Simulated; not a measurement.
# Sr4Zn8, PBE: a self-consistent calculation at fixed positions

Program: an electronic-structure code (development build), plane waves with its own PAW datasets. The cell is strained, with displaced atoms. It was generated, and needn't be a real material.

## Input

Lengths are in Å, energies in eV and positions fractional. Keys for the starting density, mixing and convergence are left out.

```yaml
crystal:
  lattice:
    - [-2.464797, 4.127545, 4.053818]
    - [6.968982, 3.895496, 4.025146]
    - [2.275551, 3.861206, -3.903985]
  atoms:
    - { symbol: Sr, position: [0.306014, 0.040248, 0.178409] }
    - { symbol: Sr, position: [0.764886, 0.535393, 0.186239] }
    - { symbol: Sr, position: [0.244351, 0.442688, 0.82268] }
    - { symbol: Sr, position: [0.762707, 0.959984, 0.855583] }
    - { symbol: Zn, position: [0.115582, 0.138379, 0.575683] }
    - { symbol: Zn, position: [0.613604, 0.687504, 0.583671] }
    - { symbol: Zn, position: [0.779671, 0.162447, 0.253624] }
    - { symbol: Zn, position: [0.222811, 0.647255, 0.186085] }
    - { symbol: Zn, position: [0.416746, 0.335078, 0.3907] }
    - { symbol: Zn, position: [0.910219, 0.813944, 0.38667] }
    - { symbol: Zn, position: [0.773406, 0.313687, 0.788435] }
    - { symbol: Zn, position: [0.289338, 0.846533, 0.786097] }
kpoints:
  mp_grid: { grid: [3, 3, 3], shift: [0.5, 0.5, 0.0] }
magnetization:
  spin_polarized: false
scf:
  occupations: { method: fermi_dirac }
  lower_state_search: "off"
hamiltonian:
  pseudopotentials: { kind: paw }
  xc: pbe
basis:
  ecutwfc: 420
```

## Result

- Free energy: -40731.1449 eV per cell, -3394.2621 eV per atom (its zero depends on the PAW datasets)
- Energy extrapolated to zero smearing: -40731.0180 eV per cell
- Valence electrons: 136
- k-points at the start of the run: 14
- Spin: not polarised

Electrons near each atom are the smooth valence density's integral over a sphere (radii in Å: Sr 1.40, Zn 1.40). The spheres may overlap, only waves up to 11 Å⁻¹ are summed, and the values aren't ionic charges.

| Atom | Electrons |
|---|---|
| Sr 1 | 8.05 |
| Sr 2 | 8.04 |
| Sr 3 | 8.05 |
| Sr 4 | 8.05 |
| Zn 5 | 11.23 |
| Zn 6 | 11.07 |
| Zn 7 | 11.18 |
| Zn 8 | 11.17 |
| Zn 9 | 11.14 |
| Zn 10 | 11.12 |
| Zn 11 | 11.08 |
| Zn 12 | 11.19 |

Long-wave Fourier components of the smooth valence density, as its integral over the cell times exp(-iG·r), in electrons:

| h k l | d, Å | Re | Im |
|---|---|---|---|
| 0 1 0 | 8.089 | 3.02 | -0.41 |
| 1 0 0 | 5.872 | 1.40 | 0.89 |
| 1 1 0 | 5.736 | 17.4 | -0.59 |
| 0 1 1 | 5.526 | -2.24 | 5.08 |
| 0 0 1 | 5.525 | -12.0 | -4.30 |
| 1 0 -1 | 4.624 | -1.61 | -0.13 |
| 1 -1 0 | 4.146 | 4.63 | -0.02 |
| 1 -1 -1 | 4.061 | -19.9 | 5.77 |
| 0 2 0 | 4.044 | -16.2 | -1.49 |
| 1 2 0 | 4.005 | 0.95 | -15.2 |
| 1 1 1 | 3.989 | 29.6 | 3.77 |
| 0 2 1 | 3.975 | -3.51 | 2.74 |
| 0 1 -1 | 3.973 | -1.90 | -2.10 |
| 1 1 -1 | 3.970 | -17.7 | 3.08 |

This state isn't known to be the ground state.
